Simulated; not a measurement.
# Te4In2Zn, PBE: a self-consistent calculation at fixed positions

Program: an electronic-structure code (development build), plane waves with its own PAW datasets. The cell is a known structure type with other elements put in, at an estimated volume. It was generated, and needn't be a real material.

## Input

Lengths are in Å, energies in eV and positions fractional. Keys for the starting density, mixing and convergence are left out.

```yaml
crystal:
  lattice:
    - [0.0, 6.046366, 0.0]
    - [6.046366, 0.0, 0.0]
    - [3.023183, 3.023183, -6.045307]
  atoms:
    - { symbol: Te, position: [0.35, 0.39, 0.74] }
    - { symbol: Te, position: [0.61, 0.09, 0.26] }
    - { symbol: Te, position: [0.91, 0.87, 0.74] }
    - { symbol: Te, position: [0.13, 0.65, 0.26] }
    - { symbol: In, position: [0.75, 0.25, 0.5] }
    - { symbol: Zn, position: [0.0, 0.0, 0.0] }
    - { symbol: In, position: [0.5, 0.5, 0.0] }
kpoints:
  mp_grid: { grid: [4, 4, 3], shift: [0.5, 0.5, 0.5] }
magnetization:
  spin_polarized: false
scf:
  occupations: { method: fermi_dirac }
  lower_state_search: "off"
hamiltonian:
  pseudopotentials: { kind: paw }
  xc: pbe
basis:
  ecutwfc: 420
```

## Result

- Free energy: -42436.7248 eV per cell, -6062.3893 eV per atom (its zero depends on the PAW datasets)
- Energy extrapolated to zero smearing: -42436.7247 eV per cell
- Valence electrons: 102
- k-points at the start of the run: 24
- Spin: not polarised

Electrons near each atom are the smooth valence density's integral over a sphere (radii in Å: Te 1.40, In 1.40, Zn 1.40). The spheres may overlap, only waves up to 11 Å⁻¹ are summed, and the values aren't ionic charges.

| Atom | Electrons |
|---|---|
| Te 1 | 14.22 |
| Te 2 | 14.22 |
| Te 3 | 14.22 |
| Te 4 | 14.22 |
| In 5 | 11.57 |
| Zn 6 | 11.37 |
| In 7 | 11.56 |

Long-wave Fourier components of the smooth valence density, as its integral over the cell times exp(-iG·r), in electrons:

| h k l | d, Å | Re | Im |
|---|---|---|---|
| 0 0 1 | 6.045 | 7.30 | 0.00 |
| 0 1 0 | 5.408 | 2.16 | -5.73 |
| 0 1 1 | 5.408 | 2.16 | 5.73 |
| 1 0 0 | 5.408 | 2.16 | 5.73 |
| 1 0 1 | 5.408 | 2.16 | -5.73 |
| 1 1 1 | 4.275 | 9.15 | 0.00 |
| 1 -1 0 | 4.275 | 9.15 | 0.00 |
| 1 1 0 | 3.491 | 26.1 | 41.6 |
| 1 1 2 | 3.491 | 26.1 | -41.6 |
| 1 -1 1 | 3.491 | 26.1 | 41.6 |
| 1 -1 -1 | 3.491 | 26.1 | -41.6 |
| 0 1 2 | 3.353 | -1.27 | -11.4 |
| 0 1 -1 | 3.353 | -1.27 | 11.4 |
| 1 0 2 | 3.353 | -1.27 | 11.4 |

This state isn't known to be the ground state.
